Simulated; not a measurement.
# Ni2Br6Co2, r2SCAN: a self-consistent calculation at fixed positions

Program: an electronic-structure code (development build), plane waves with its own PAW datasets. The cell is a known structure type with other elements put in, then strained and with its atoms displaced. It was generated, and needn't be a real material.

## Input

Lengths are in Å, energies in eV and positions fractional. Keys for the starting density, mixing and convergence are left out.

```yaml
crystal:
  lattice:
    - [3.155325, 5.237507, -0.120615]
    - [-2.911996, 5.097021, -0.062412]
    - [-0.050022, -0.090818, 4.875004]
  atoms:
    - { symbol: Ni, position: [0.002833, 0.015113, 0.009825] }
    - { symbol: Ni, position: [0.987017, 0.025721, 0.534536] }
    - { symbol: Br, position: [0.133018, 0.632126, 0.245308] }
    - { symbol: Br, position: [0.412933, 0.816828, 0.741249] }
    - { symbol: Br, position: [0.192591, 0.205882, 0.252494] }
    - { symbol: Br, position: [0.813362, 0.41321, 0.756938] }
    - { symbol: Br, position: [0.643075, 0.173018, 0.241003] }
    - { symbol: Br, position: [0.773767, 0.826363, 0.720878] }
    - { symbol: Co, position: [0.697243, 0.662403, 0.283194] }
    - { symbol: Co, position: [0.340535, 0.329074, 0.778971] }
kpoints:
  mp_grid: { grid: [4, 4, 4], shift: [0.0, 0.5, 0.5] }
magnetization:
  spin_polarized: false
scf:
  occupations: { method: gaussian, width: 0.2984 }
  lower_state_search: "off"
hamiltonian:
  pseudopotentials: { kind: paw }
  xc: r2scan
basis:
  ecutwfc: 500
```

## Result

- Free energy: -38695.4258 eV per cell, -3869.5426 eV per atom (its zero depends on the PAW datasets)
- Energy extrapolated to zero smearing: -38695.1158 eV per cell
- Valence electrons: 112
- k-points at the start of the run: 32
- Spin: not polarised

Electrons near each atom are the smooth valence density's integral over a sphere (radii in Å: Ni 1.38, Br 1.40, Co 1.39). The spheres may overlap, only waves up to 11 Å⁻¹ are summed, and the values aren't ionic charges.

| Atom | Electrons |
|---|---|
| Ni 1 | 18.30 |
| Ni 2 | 18.25 |
| Br 3 | 6.49 |
| Br 4 | 6.57 |
| Br 5 | 6.53 |
| Br 6 | 6.67 |
| Br 7 | 6.46 |
| Br 8 | 6.76 |
| Co 9 | 16.31 |
| Co 10 | 16.12 |

Long-wave Fourier components of the smooth valence density, as its integral over the cell times exp(-iG·r), in electrons:

| h k l | d, Å | Re | Im |
|---|---|---|---|
| 1 0 0 | 5.335 | 19.8 | 5.19 |
| 1 1 0 | 5.161 | 11.0 | -1.93 |
| 0 1 0 | 5.125 | 17.4 | -3.73 |
| 0 0 1 | 4.872 | -0.64 | 2.41 |
| 1 0 -1 | 3.662 | -15.2 | -3.20 |
| 1 1 -1 | 3.607 | 13.4 | 0.35 |
| 1 0 1 | 3.537 | 15.3 | -9.70 |
| 0 1 -1 | 3.534 | -14.6 | -7.16 |
| 0 1 1 | 3.527 | 15.1 | -1.99 |
| 1 1 1 | 3.481 | -10.4 | 7.29 |
| 2 1 0 | 3.053 | 47.9 | -5.04 |
| 1 -1 0 | 3.031 | 47.0 | 1.21 |
| 1 2 0 | 2.934 | 47.8 | -7.31 |
| 2 0 0 | 2.668 | 6.16 | 3.56 |

This state isn't known to be the ground state.
